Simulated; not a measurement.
# Lu4I4O4, PBE: a self-consistent calculation at fixed positions

Program: an electronic-structure code (development build), plane waves with its own PAW datasets. The cell is a slab in vacuum. It was generated, and needn't be a real material.

## Input

Lengths are in Å, energies in eV and positions fractional. Keys for the starting density, mixing and convergence are left out.

```yaml
crystal:
  lattice:
    - [9.029465, 0.0, 0.0]
    - [0.043135, 3.823874, 0.0]
    - [0.0, 0.0, 23.22934475]
  atoms:
    - { symbol: Lu, position: [0.387499, 0.692246, 0.37938888] }
    - { symbol: Lu, position: [0.407661, 0.74567, 0.53742664] }
    - { symbol: Lu, position: [0.607936, 0.176181, 0.46161563] }
    - { symbol: Lu, position: [0.618769, 0.214434, 0.61976305] }
    - { symbol: I, position: [0.183488, 0.207552, 0.44969558] }
    - { symbol: I, position: [0.172755, 0.283401, 0.62853778] }
    - { symbol: I, position: [0.809783, 0.760307, 0.37627443] }
    - { symbol: I, position: [0.834102, 0.752959, 0.52505656] }
    - { symbol: O, position: [0.505763, 0.70301, 0.46466672] }
    - { symbol: O, position: [0.525988, 0.699084, 0.63408352] }
    - { symbol: O, position: [0.492034, 0.225707, 0.36591648] }
    - { symbol: O, position: [0.486495, 0.241604, 0.53662325] }
kpoints:
  mp_grid: { grid: [2, 5, 1], shift: [0.5, 0.5, 0.0] }
magnetization:
  spin_polarized: false
scf:
  occupations: { method: fermi_dirac }
  lower_state_search: "off"
hamiltonian:
  pseudopotentials: { kind: paw }
  xc: pbe
efield:
  axis: 3
  dipole_correction: true
basis:
  ecutwfc: 420
```

## Result

- Free energy: -91266.0622 eV per cell, -7605.5052 eV per atom (its zero depends on the PAW datasets)
- Energy extrapolated to zero smearing: -91266.0560 eV per cell
- Valence electrons: 192
- k-points at the start of the run: 5
- Spin: not polarised

Electrons near each atom are the smooth valence density's integral over a sphere (radii in Å: Lu 1.40, I 1.40, O 0.95). The spheres may overlap, only waves up to 11 Å⁻¹ are summed, and the values aren't ionic charges.

| Atom | Electrons |
|---|---|
| Lu 1 | 23.01 |
| Lu 2 | 23.51 |
| Lu 3 | 23.24 |
| Lu 4 | 22.98 |
| I 5 | 15.14 |
| I 6 | 15.07 |
| I 7 | 15.13 |
| I 8 | 15.12 |
| O 9 | 5.92 |
| O 10 | 5.67 |
| O 11 | 5.66 |
| O 12 | 5.89 |

Long-wave Fourier components of the smooth valence density, as the integral over the cell of the density times exp(-iG·r), in electrons:

| h k l | d, Å | Re | Im |
|---|---|---|---|
| 0 0 1 | 23.229 | -160 | -2.42 |
| 0 0 2 | 11.615 | 83.3 | 4.81 |
| 1 0 0 | 9.029 | -68.8 | 2.84 |
| 1 0 1 | 8.415 | 56.9 | -2.20 |
| 1 0 -1 | 8.415 | 59.3 | -3.91 |
| 0 0 3 | 7.743 | -5.26 | -6.58 |
| 1 0 2 | 7.128 | -29.0 | 3.04 |
| 1 0 -2 | 7.128 | -34.8 | 4.05 |
| 1 0 3 | 5.878 | 0.30 | -5.23 |
| 1 0 -3 | 5.878 | 8.41 | -2.88 |
| 0 0 4 | 5.807 | -35.4 | 6.80 |
| 1 0 4 | 4.884 | 13.6 | 7.65 |
| 1 0 -4 | 4.884 | 8.73 | 1.53 |
| 0 0 5 | 4.646 | 28.0 | -4.94 |

This state isn't known to be the ground state.
